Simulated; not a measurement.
# FeF3, PBE +U: a self-consistent calculation at fixed positions

Program: an electronic-structure code (development build), plane waves with its own PAW datasets. The cell is a known structure type with other elements put in, at an estimated volume. It was generated, and needn't be a real material.

## Input

Lengths are in Å, energies in eV and positions fractional. Keys for the starting density, mixing and convergence are left out.

```yaml
crystal:
  lattice:
    - [3.8981653, 0.0, 0.0]
    - [0.0, 3.8981653, 0.0]
    - [0.0, 0.0, 3.8981653]
  atoms:
    - { symbol: Fe, position: [0.0, 0.0, 0.0], spin: 5.0 }
    - { symbol: F, position: [0.5, 0.0, 0.0] }
    - { symbol: F, position: [0.0, 0.5, 0.0] }
    - { symbol: F, position: [0.0, 0.0, 0.5] }
kpoints:
  mp_grid: { grid: [5, 5, 5], shift: [0.0, 0.0, 0.0] }
magnetization:
  spin_polarized: true
scf:
  occupations: { method: gaussian, width: 0.0112 }
hamiltonian:
  pseudopotentials: { kind: paw }
  xc: pbe
  hubbard:
    projectors: all-electron-ortho-atomic
    sites: [{ species: Fe, l: d, u_eff: 1.77 }]
basis:
  ecutwfc: 420
```

## Result

- Free energy: -6905.1510 eV per cell, -1726.2877 eV per atom (its zero depends on the PAW datasets)
- Energy extrapolated to zero smearing: -6905.1510 eV per cell
- Valence electrons: 37
- k-points at the start of the run: 10
- Spin: collinear
- Total spin moment of the cell: about 5.0 μB

Electrons near each atom are the smooth valence density's integral over a sphere (radii in Å: Fe 1.40, F 0.96). The spheres may overlap, only waves up to 11 Å⁻¹ are summed, and the values aren't ionic charges. The spin moments are the program's own, from other spheres that don't overlap.

| Atom | Electrons | Spin moment, μB |
|---|---|---|
| Fe 1 | 15.77 | 4.02 |
| F 2 | 6.73 | 0.19 |
| F 3 | 6.73 | 0.19 |
| F 4 | 6.73 | 0.19 |

Eigenvalues of the Hubbard occupation matrices (spin up; spin down):

- Fe 1 3d: 0.99 0.99 0.99 0.99 0.99; 0.11 0.11 0.11 0.19 0.19

Long-wave Fourier components of the smooth valence density, as its integral over the cell times exp(-iG·r), in electrons:

| h k l | d, Å | Re | Im |
|---|---|---|---|
| 0 0 1 | 3.898 | 18.5 | 0.00 |
| 0 1 0 | 3.898 | 18.5 | 0.00 |
| 1 0 0 | 3.898 | 18.5 | 0.00 |
| 0 1 1 | 2.756 | 5.31 | 0.00 |
| 0 1 -1 | 2.756 | 5.31 | 0.00 |
| 1 0 1 | 2.756 | 5.31 | 0.00 |
| 1 0 -1 | 2.756 | 5.31 | 0.00 |
| 1 1 0 | 2.756 | 5.31 | 0.00 |
| 1 -1 0 | 2.756 | 5.31 | 0.00 |
| 1 1 1 | 2.251 | -4.21 | 0.00 |
| 1 1 -1 | 2.251 | -4.21 | 0.00 |
| 1 -1 1 | 2.251 | -4.21 | 0.00 |
| 1 -1 -1 | 2.251 | -4.21 | 0.00 |
| 0 0 2 | 1.949 | 19.8 | 0.00 |

This state isn't known to be the ground state.
